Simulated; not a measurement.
# ScPd, HSE06: a self-consistent calculation at fixed positions

Program: an electronic-structure code (development build), plane waves with its own PAW datasets. The cell is a known structure type with other elements put in, then strained and with its atoms displaced. It was generated, and needn't be a real material.

## Input

Lengths are in Å, energies in eV and positions fractional. Keys for the starting density, mixing and convergence are left out.

```yaml
crystal:
  lattice:
    - [3.150135, 0.032333, 0.040168]
    - [0.032333, 3.181661, -0.004484]
    - [0.040168, -0.004484, 3.231384]
  atoms:
    - { symbol: Sc, position: [0.523173, 0.446124, 0.49384] }
    - { symbol: Pd, position: [0.019303, 0.967362, 0.955178], spin: 1.0 }
kpoints:
  mp_grid: { grid: [6, 6, 6], shift: [0, 0, 0] }
magnetization:
  spin_polarized: true
scf:
  occupations: { method: fermi_dirac }
hamiltonian:
  pseudopotentials: { kind: paw }
  xc: hse06
basis:
  ecutwfc: 420
```

## Result

- Free energy: -9113.1102 eV per cell, -4556.5551 eV per atom (its zero depends on the PAW datasets)
- Energy extrapolated to zero smearing: -9113.1019 eV per cell
- Valence electrons: 29
- k-points at the start of the run: 112
- Spin: collinear, with every site's spin moment under 0.01 μB

Electrons near each atom are the smooth valence density's integral over a sphere (radii in Å: Sc 1.40, Pd 1.40). The spheres may overlap, only waves up to 11 Å⁻¹ are summed, and the values aren't ionic charges.

| Atom | Electrons |
|---|---|
| Sc 1 | 9.70 |
| Pd 2 | 17.58 |

Long-wave Fourier components of the smooth valence density, as its integral over the cell times exp(-iG·r), in electrons:

| h k l | d, Å | Re | Im |
|---|---|---|---|
| 0 0 1 | 3.231 | 5.23 | 3.20 |
| 0 1 0 | 3.181 | 5.78 | 0.30 |
| 1 0 0 | 3.149 | 5.61 | -0.52 |
| 1 0 1 | 2.284 | 13.5 | 0.91 |
| 0 1 -1 | 2.270 | 13.3 | 0.72 |
| 0 1 1 | 2.263 | 12.1 | 5.82 |
| 1 1 0 | 2.261 | 13.3 | 1.63 |
| 1 0 -1 | 2.227 | 12.4 | -4.21 |
| 1 -1 0 | 2.215 | 12.1 | -4.86 |
| 1 1 1 | 1.867 | 2.51 | 1.48 |
| 1 -1 1 | 1.844 | 3.12 | 1.27 |
| 1 1 -1 | 1.839 | 2.67 | -1.80 |
| 1 -1 -1 | 1.810 | 2.04 | -1.78 |
| 0 0 2 | 1.615 | 7.00 | 2.90 |

This state isn't known to be the ground state.
